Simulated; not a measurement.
# PrO6C3H3, r2SCAN: a self-consistent calculation at fixed positions

Program: an electronic-structure code (development build), plane waves with its own PAW datasets. The cell is a slab in vacuum. It was generated, and needn't be a real material.

## Input

Lengths are in Å, energies in eV and positions fractional. Keys for the starting density, mixing and convergence are left out.

```yaml
crystal:
  lattice:
    - [6.198441, 0.0, 0.0]
    - [-2.50652, 5.760961, 0.0]
    - [0.0, 0.0, 11.16189]
  atoms:
    - { symbol: Pr, position: [0.122461, 0.121421, 0.171772] }
    - { symbol: O, position: [0.514513, 0.108626, 0.130622] }
    - { symbol: O, position: [0.104806, 0.520419, 0.126671] }
    - { symbol: O, position: [0.792262, 0.776973, 0.272469] }
    - { symbol: O, position: [0.789396, 0.031421, 0.031553] }
    - { symbol: O, position: [0.036913, 0.786597, 0.024158] }
    - { symbol: O, position: [0.460342, 0.473549, 0.282047] }
    - { symbol: C, position: [0.55589, 0.028458, 0.036162] }
    - { symbol: C, position: [0.022325, 0.573377, 0.042255] }
    - { symbol: C, position: [0.619824, 0.619052, 0.220836] }
    - { symbol: H, position: [0.692814, 0.207061, 0.299271] }
    - { symbol: H, position: [0.211918, 0.688026, 0.302885] }
    - { symbol: H, position: [0.606053, 0.620381, 0.132154] }
kpoints:
  mp_grid: { grid: [3, 3, 1], shift: [0.5, 0.5, 0.0] }
magnetization:
  spin_polarized: false
scf:
  occupations: { method: cold, width: 0.0166 }
  lower_state_search: standard
hamiltonian:
  pseudopotentials: { kind: paw }
  xc: r2scan
basis:
  ecutwfc: 500
```

## Result

- Free energy: -11151.5072 eV per cell, -857.8082 eV per atom (its zero depends on the PAW datasets)
- Energy extrapolated to zero smearing: -11151.5070 eV per cell
- Valence electrons: 64
- k-points at the start of the run: 5
- Spin: not polarised

Electrons near each atom are the smooth valence density's integral over a sphere (radii in Å: Pr 1.40, O 0.95, C 1.06, H 0.66). The spheres may overlap, only waves up to 11 Å⁻¹ are summed, and the values aren't ionic charges.

| Atom | Electrons |
|---|---|
| Pr 1 | 10.13 |
| O 2 | 5.92 |
| O 3 | 6.01 |
| O 4 | 5.93 |
| O 5 | 5.69 |
| O 6 | 5.81 |
| O 7 | 5.95 |
| C 8 | 4.68 |
| C 9 | 5.28 |
| C 10 | 5.67 |
| H 11 | 0.44 |
| H 12 | 0.44 |
| H 13 | 1.02 |

Long-wave Fourier components of the smooth valence density, as its integral over the cell times exp(-iG·r), in electrons:

| h k l | d, Å | Re | Im |
|---|---|---|---|
| 0 0 1 | 11.162 | 31.3 | -40.7 |
| 0 1 0 | 5.761 | 5.24 | 3.36 |
| 1 0 0 | 5.684 | 5.59 | 2.23 |
| 0 0 2 | 5.581 | -4.64 | -22.9 |
| 1 -1 0 | 5.219 | 7.34 | -0.72 |
| 0 1 1 | 5.119 | 9.71 | 1.43 |
| 0 1 -1 | 5.119 | 9.10 | -0.63 |
| 1 0 1 | 5.065 | 9.05 | 0.58 |
| 1 0 -1 | 5.065 | 9.33 | -0.61 |
| 1 -1 1 | 4.728 | -7.92 | -12.9 |
| 1 -1 -1 | 4.728 | -7.60 | 11.7 |
| 0 1 2 | 4.008 | 3.26 | -4.48 |
| 0 1 -2 | 4.008 | 14.2 | 8.09 |
| 1 0 2 | 3.982 | 3.37 | -4.42 |

This state isn't known to be the ground state.
